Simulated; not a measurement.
# I4Re4, r2SCAN: a self-consistent calculation at fixed positions

Program: an electronic-structure code (development build), plane waves with its own PAW datasets. The cell is a known structure type with other elements put in, then strained and with its atoms displaced. It was generated, and needn't be a real material.

## Input

Lengths are in Å, energies in eV and positions fractional. Keys for the starting density, mixing and convergence are left out.

```yaml
crystal:
  lattice:
    - [-0.05901, 4.080719, 0.108956]
    - [6.649325, -2.136174, -0.241703]
    - [3.223227, -0.288515, -8.795565]
  atoms:
    - { symbol: I, position: [0.848251, 0.711589, 0.615713] }
    - { symbol: I, position: [0.129207, 0.277085, 0.382495] }
    - { symbol: Re, position: [0.202945, 0.410674, 0.717434] }
    - { symbol: Re, position: [0.800678, 0.595374, 0.287869] }
    - { symbol: Re, position: [0.83443, 0.655705, 0.983546] }
    - { symbol: Re, position: [0.184392, 0.348869, 0.01151] }
    - { symbol: I, position: [0.53785, 0.076313, 0.780547] }
    - { symbol: I, position: [0.454717, 0.907026, 0.209446] }
kpoints:
  mp_grid: { grid: [5, 3, 2], shift: [0.0, 0.0, 0.5] }
magnetization:
  spin_polarized: false
scf:
  occupations: { method: fermi_dirac }
  lower_state_search: "off"
hamiltonian:
  pseudopotentials: { kind: paw }
  xc: r2scan
basis:
  ecutwfc: 500
```

## Result

- Free energy: -73623.7289 eV per cell, -9202.9661 eV per atom (its zero depends on the PAW datasets)
- Energy extrapolated to zero smearing: -73623.5903 eV per cell
- Valence electrons: 128
- k-points at the start of the run: 15
- Spin: not polarised

Electrons near each atom are the smooth valence density's integral over a sphere (radii in Å: I 1.40, Re 1.40). The spheres may overlap, only waves up to 11 Å⁻¹ are summed, and the values aren't ionic charges.

| Atom | Electrons |
|---|---|
| I 1 | 15.10 |
| I 2 | 15.09 |
| Re 3 | 13.38 |
| Re 4 | 13.36 |
| Re 5 | 13.17 |
| Re 6 | 13.20 |
| I 7 | 15.08 |
| I 8 | 15.10 |

Long-wave Fourier components of the smooth valence density, as its integral over the cell times exp(-iG·r), in electrons:

| h k l | d, Å | Re | Im |
|---|---|---|---|
| 0 0 1 | 8.692 | 5.07 | 0.61 |
| 0 1 1 | 6.221 | 7.28 | 0.43 |
| 0 1 0 | 6.151 | -16.8 | 1.72 |
| 0 1 2 | 4.397 | 6.45 | -1.40 |
| 0 0 2 | 4.346 | -18.9 | -0.04 |
| 0 1 -1 | 4.323 | -6.25 | 0.81 |
| 1 -1 0 | 3.877 | 6.80 | 0.83 |
| 1 0 0 | 3.859 | 7.15 | -0.07 |
| 1 -1 -1 | 3.785 | -9.17 | -0.07 |
| 1 0 1 | 3.616 | -9.54 | -3.13 |
| 1 0 -1 | 3.445 | -7.20 | -0.73 |
| 1 -1 1 | 3.339 | -6.21 | -0.07 |
| 0 2 1 | 3.310 | 19.3 | 5.51 |
| 1 -1 -2 | 3.169 | 28.0 | -1.93 |

This state isn't known to be the ground state.
